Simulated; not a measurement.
# LuAl8Fe4, PBE: a self-consistent calculation at fixed positions

Program: an electronic-structure code (development build), plane waves with its own PAW datasets. The cell matches entry 8104154 of the Crystallography Open Database, at 1.046 times its volume per atom.

## Input

Lengths are in Å, energies in eV and positions fractional. Keys for the starting density, mixing and convergence are left out.

```yaml
crystal:
  lattice:
    - [0.0, 0.0, 5.119822]
    - [4.428295, -4.428295, 2.559911]
    - [4.428295, 4.428295, -2.559911]
  atoms:
    - { symbol: Lu, position: [0.0, 0.0, 0.0] }
    - { symbol: Al, position: [0.5, 0.7807, 0.7807] }
    - { symbol: Al, position: [0.2807, 0.2193, 0.7807] }
    - { symbol: Al, position: [0.5, 0.2193, 0.2193] }
    - { symbol: Al, position: [0.7193, 0.7807, 0.2193] }
    - { symbol: Al, position: [0.0, 0.34049, 0.34049] }
    - { symbol: Al, position: [0.34049, 0.65951, 0.34049] }
    - { symbol: Al, position: [0.0, 0.65951, 0.65951] }
    - { symbol: Al, position: [0.65951, 0.34049, 0.65951] }
    - { symbol: Fe, position: [0.5, 0.0, 0.5] }
    - { symbol: Fe, position: [0.5, 0.5, 0.0] }
    - { symbol: Fe, position: [0.0, 0.0, 0.5] }
    - { symbol: Fe, position: [0.0, 0.5, 0.0] }
kpoints:
  mp_grid: { grid: [4, 3, 3], shift: [0.5, 0.0, 0.0] }
magnetization:
  spin_polarized: false
scf:
  occupations: { method: fermi_dirac }
  lower_state_search: "off"
hamiltonian:
  pseudopotentials: { kind: paw }
  xc: pbe
basis:
  ecutwfc: 420
```

## Result

- Free energy: -36958.8820 eV per cell, -2842.9909 eV per atom (its zero depends on the PAW datasets)
- Energy extrapolated to zero smearing: -36958.6380 eV per cell
- Valence electrons: 113
- k-points at the start of the run: 12
- Spin: not polarised

Electrons near each atom are the smooth valence density's integral over a sphere (radii in Å: Lu 1.40, Al 1.40, Fe 1.40). The spheres may overlap, only waves up to 11 Å⁻¹ are summed, and the values aren't ionic charges.

| Atom | Electrons |
|---|---|
| Lu 1 | 22.86 |
| Al 2 | 2.33 |
| Al 3 | 2.33 |
| Al 4 | 2.33 |
| Al 5 | 2.33 |
| Al 6 | 2.17 |
| Al 7 | 2.17 |
| Al 8 | 2.17 |
| Al 9 | 2.17 |
| Fe 10 | 15.84 |
| Fe 11 | 15.84 |
| Fe 12 | 15.84 |
| Fe 13 | 15.84 |

Long-wave Fourier components of the smooth valence density, as its integral over the cell times exp(-iG·r), in electrons:

| h k l | d, Å | Re | Im |
|---|---|---|---|
| 0 0 1 | 6.263 | 19.6 | 0.00 |
| 0 1 0 | 6.263 | 19.6 | 0.00 |
| 1 0 0 | 4.433 | 18.4 | 0.00 |
| 1 0 -1 | 4.433 | 18.4 | 0.00 |
| 1 1 0 | 4.433 | 18.4 | 0.00 |
| 1 1 -1 | 4.433 | 18.4 | 0.00 |
| 0 1 1 | 4.428 | -32.1 | 0.00 |
| 0 1 -1 | 4.428 | -32.1 | 0.00 |
| 1 0 1 | 3.133 | 17.3 | 0.00 |
| 1 0 -2 | 3.133 | 17.3 | 0.00 |
| 1 1 1 | 3.133 | 17.3 | 0.00 |
| 1 1 -2 | 3.133 | 17.3 | 0.00 |
| 1 2 0 | 3.133 | 17.3 | 0.00 |
| 1 2 -1 | 3.133 | 17.3 | 0.00 |

This state isn't known to be the ground state.
